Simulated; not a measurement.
# Pb2H4Nd, r2SCAN: a self-consistent calculation at fixed positions

Program: an electronic-structure code (development build), plane waves with its own PAW datasets. The cell is a known structure type with other elements put in, at an estimated volume. It was generated, and needn't be a real material.

## Input

Lengths are in Å, energies in eV and positions fractional. Keys for the starting density, mixing and convergence are left out.

```yaml
crystal:
  lattice:
    - [0.0, 4.10238464, 0.0]
    - [4.10238464, 0.0, 0.0]
    - [2.05119232, 2.05119232, -7.0026322]
  atoms:
    - { symbol: Pb, position: [0.358, 0.358, 0.284] }
    - { symbol: Pb, position: [0.642, 0.642, 0.716] }
    - { symbol: H, position: [0.5, 0.0, 0.0] }
    - { symbol: H, position: [0.0, 0.5, 0.0] }
    - { symbol: Nd, position: [0.0, 0.0, 0.0], spin: -0.07 }
    - { symbol: H, position: [0.137, 0.137, 0.726] }
    - { symbol: H, position: [0.863, 0.863, 0.274] }
kpoints:
  mp_grid: { grid: [5, 5, 3], shift: [0.0, 0.0, 0.5] }
magnetization:
  spin_polarized: true
scf:
  occupations: { method: fermi_dirac, width: 0.0199 }
hamiltonian:
  pseudopotentials: { kind: paw }
  xc: r2scan
basis:
  ecutwfc: 500
```

## Result

- Free energy: -31248.8457 eV per cell, -4464.1208 eV per atom (its zero depends on the PAW datasets)
- Energy extrapolated to zero smearing: -31248.8432 eV per cell
- Valence electrons: 46
- k-points at the start of the run: 24
- Spin: collinear
- Total spin moment of the cell: about -3.3 μB

Electrons near each atom are the smooth valence density's integral over a sphere (radii in Å: Pb 1.40, H 0.66, Nd 1.40). The spheres may overlap, only waves up to 11 Å⁻¹ are summed, and the values aren't ionic charges. The spin moments are the program's own, from other spheres that don't overlap.

| Atom | Electrons | Spin moment, μB |
|---|---|---|
| Pb 1 | 11.85 | -0.02 |
| Pb 2 | 11.85 | -0.02 |
| H 3 | 0.69 | 0.01 |
| H 4 | 0.69 | 0.01 |
| Nd 5 | 11.84 | -2.75 |
| H 6 | 0.65 | -0.02 |
| H 7 | 0.65 | -0.02 |

Long-wave Fourier components of the smooth valence density, as its integral over the cell times exp(-iG·r), in electrons:

| h k l | d, Å | Re | Im |
|---|---|---|---|
| 0 0 1 | 7.003 | 8.35 | 0.00 |
| 0 1 0 | 3.937 | -1.94 | 0.00 |
| 0 1 1 | 3.937 | -1.94 | 0.00 |
| 1 0 0 | 3.937 | -1.94 | 0.00 |
| 1 0 1 | 3.937 | -1.94 | 0.00 |
| 0 0 2 | 3.501 | -7.78 | 0.00 |
| 0 1 -1 | 3.082 | 19.1 | 0.00 |
| 1 0 -1 | 3.082 | 19.1 | 0.00 |
| 0 1 2 | 3.082 | 19.1 | 0.00 |
| 1 0 2 | 3.082 | 19.1 | 0.00 |
| 1 1 1 | 2.901 | 20.6 | 0.00 |
| 1 -1 0 | 2.901 | 20.6 | 0.00 |
| 1 1 0 | 2.680 | 1.24 | 0.00 |
| 1 1 2 | 2.680 | 1.24 | 0.00 |

This state isn't known to be the ground state. An open f shell has many self-consistent states, and a run often ends in a higher one.
